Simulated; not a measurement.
# P2Sr3O8, PBE: a self-consistent calculation at fixed positions

Program: an electronic-structure code (development build), plane waves with its own PAW datasets. The cell is strained, with displaced atoms. It was generated, and needn't be a real material.

## Input

Lengths are in Å, energies in eV and positions fractional. Keys for the starting density, mixing and convergence are left out.

```yaml
crystal:
  lattice:
    - [1.941965, -4.733848, 0.027538]
    - [1.923657, -1.975336, -4.580282]
    - [7.225279, 0.042648, 0.056626]
  atoms:
    - { symbol: P, position: [0.594981, 0.615894, 0.20488] }
    - { symbol: P, position: [0.415393, 0.419374, 0.760924] }
    - { symbol: Sr, position: [0.986634, 0.978891, 0.022308] }
    - { symbol: O, position: [0.753762, 0.213816, 0.307574] }
    - { symbol: O, position: [0.704974, 0.724789, 0.330433] }
    - { symbol: O, position: [0.250807, 0.735645, 0.314669] }
    - { symbol: O, position: [0.27722, 0.73393, 0.70826] }
    - { symbol: O, position: [0.738596, 0.283095, 0.716522] }
    - { symbol: O, position: [0.29027, 0.314657, 0.684724] }
    - { symbol: O, position: [0.632378, 0.681288, 6.5e-05] }
    - { symbol: O, position: [0.379615, 0.313319, 0.99292] }
    - { symbol: Sr, position: [0.808177, 0.753666, 0.597928] }
    - { symbol: Sr, position: [0.223143, 0.178418, 0.346352] }
kpoints:
  mp_grid: { grid: [4, 4, 3], shift: [0.0, 0.5, 0.0] }
magnetization:
  spin_polarized: false
scf:
  occupations: { method: fermi_dirac }
  lower_state_search: "off"
hamiltonian:
  pseudopotentials: { kind: paw }
  xc: pbe
basis:
  ecutwfc: 420
```

## Result

- Free energy: -16694.7517 eV per cell, -1284.2117 eV per atom (its zero depends on the PAW datasets)
- Energy extrapolated to zero smearing: -16694.7517 eV per cell
- Valence electrons: 88
- k-points at the start of the run: 24
- Spin: not polarised

Electrons near each atom are the smooth valence density's integral over a sphere (radii in Å: P 1.39, Sr 1.40, O 0.95). The spheres may overlap, only waves up to 11 Å⁻¹ are summed, and the values aren't ionic charges.

| Atom | Electrons |
|---|---|
| P 1 | 9.56 |
| P 2 | 12.29 |
| Sr 3 | 8.10 |
| O 4 | 5.70 |
| O 5 | 5.91 |
| O 6 | 5.96 |
| O 7 | 6.04 |
| O 8 | 6.09 |
| O 9 | 6.14 |
| O 10 | 6.08 |
| O 11 | 5.94 |
| Sr 12 | 8.19 |
| Sr 13 | 8.19 |

Long-wave Fourier components of the smooth valence density, as the integral over the cell of the density times exp(-iG·r), in electrons:

| h k l | d, Å | Re | Im |
|---|---|---|---|
| 0 0 1 | 6.548 | -2.53 | -1.89 |
| 0 1 0 | 4.600 | -3.17 | 2.39 |
| 1 1 1 | 4.382 | -3.80 | 2.17 |
| 1 0 0 | 4.361 | -6.19 | 0.55 |
| 0 1 1 | 4.209 | 4.90 | -9.09 |
| 1 0 1 | 4.143 | 0.65 | -2.23 |
| 1 1 0 | 4.065 | 5.26 | 1.40 |
| 0 1 -1 | 3.436 | -3.14 | 4.53 |
| 1 1 2 | 3.328 | -4.68 | 2.05 |
| 0 0 2 | 3.274 | -10.3 | 0.92 |
| 1 0 -1 | 3.269 | -6.19 | 1.68 |
| 1 0 2 | 3.007 | 5.49 | 2.36 |
| 0 1 2 | 2.984 | 7.43 | 6.78 |
| 1 1 -1 | 2.941 | 12.7 | -0.70 |

This state isn't known to be the ground state.
